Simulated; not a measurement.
# Bi2O4BrEr, PBE: a self-consistent calculation at fixed positions

Program: an electronic-structure code (development build), plane waves with its own PAW datasets. The cell is strained, with displaced atoms. It was generated, and needn't be a real material.

## Input

Lengths are in Å, energies in eV and positions fractional. Keys for the starting density, mixing and convergence are left out.

```yaml
crystal:
  lattice:
    - [3.864541, -0.013883, -3.0e-05]
    - [-0.013883, 3.871873, 0.003248]
    - [-7.1e-05, 0.007693, 9.158602]
  atoms:
    - { symbol: Bi, position: [0.532678, 0.518125, 0.735342] }
    - { symbol: Bi, position: [0.518465, 0.469266, 0.282732] }
    - { symbol: O, position: [0.533928, 0.024577, 0.835454] }
    - { symbol: O, position: [0.01518, 0.539441, 0.85301] }
    - { symbol: O, position: [0.481588, 0.976822, 0.157796] }
    - { symbol: O, position: [0.031363, 0.461777, 0.153317] }
    - { symbol: Br, position: [0.979513, 0.027199, 0.486126] }
    - { symbol: Er, position: [0.007348, 0.00151, 0.000681] }
kpoints:
  mp_grid: { grid: [5, 5, 2], shift: [0.0, 0.0, 0.5] }
magnetization:
  spin_polarized: false
scf:
  occupations: { method: fermi_dirac }
  lower_state_search: "off"
hamiltonian:
  pseudopotentials: { kind: paw }
  xc: pbe
basis:
  ecutwfc: 420
```

## Result

- Free energy: -41936.0780 eV per cell, -5242.0097 eV per atom (its zero depends on the PAW datasets)
- Energy extrapolated to zero smearing: -41935.7831 eV per cell
- Valence electrons: 83
- k-points at the start of the run: 25
- Spin: not polarised

Electrons near each atom are the smooth valence density's integral over a sphere (radii in Å: Bi 1.40, O 0.95, Br 1.40, Er 1.40). The spheres may overlap, only waves up to 11 Å⁻¹ are summed, and the values aren't ionic charges.

| Atom | Electrons |
|---|---|
| Bi 1 | 12.86 |
| Bi 2 | 12.72 |
| O 3 | 5.73 |
| O 4 | 5.71 |
| O 5 | 5.66 |
| O 6 | 5.67 |
| Br 7 | 6.09 |
| Er 8 | 20.00 |

Long-wave Fourier components of the smooth valence density, as its integral over the cell times exp(-iG·r), in electrons:

| h k l | d, Å | Re | Im |
|---|---|---|---|
| 0 0 1 | 9.159 | 23.4 | -0.44 |
| 0 0 2 | 4.579 | -6.14 | 2.93 |
| 0 1 0 | 3.872 | 1.75 | -1.63 |
| 1 0 0 | 3.865 | 1.61 | 1.88 |
| 0 1 1 | 3.568 | 11.2 | 0.39 |
| 0 1 -1 | 3.564 | 18.1 | 1.24 |
| 1 0 -1 | 3.561 | 18.2 | -1.72 |
| 1 0 1 | 3.561 | 13.1 | -2.77 |
| 0 0 3 | 3.053 | 0.88 | -2.22 |
| 0 1 2 | 2.959 | 30.4 | -1.50 |
| 0 1 -2 | 2.954 | 30.3 | 1.52 |
| 1 0 -2 | 2.953 | 34.5 | -1.60 |
| 1 0 2 | 2.953 | 30.8 | -3.37 |
| 1 -1 0 | 2.745 | 13.2 | -1.05 |

This state isn't known to be the ground state.
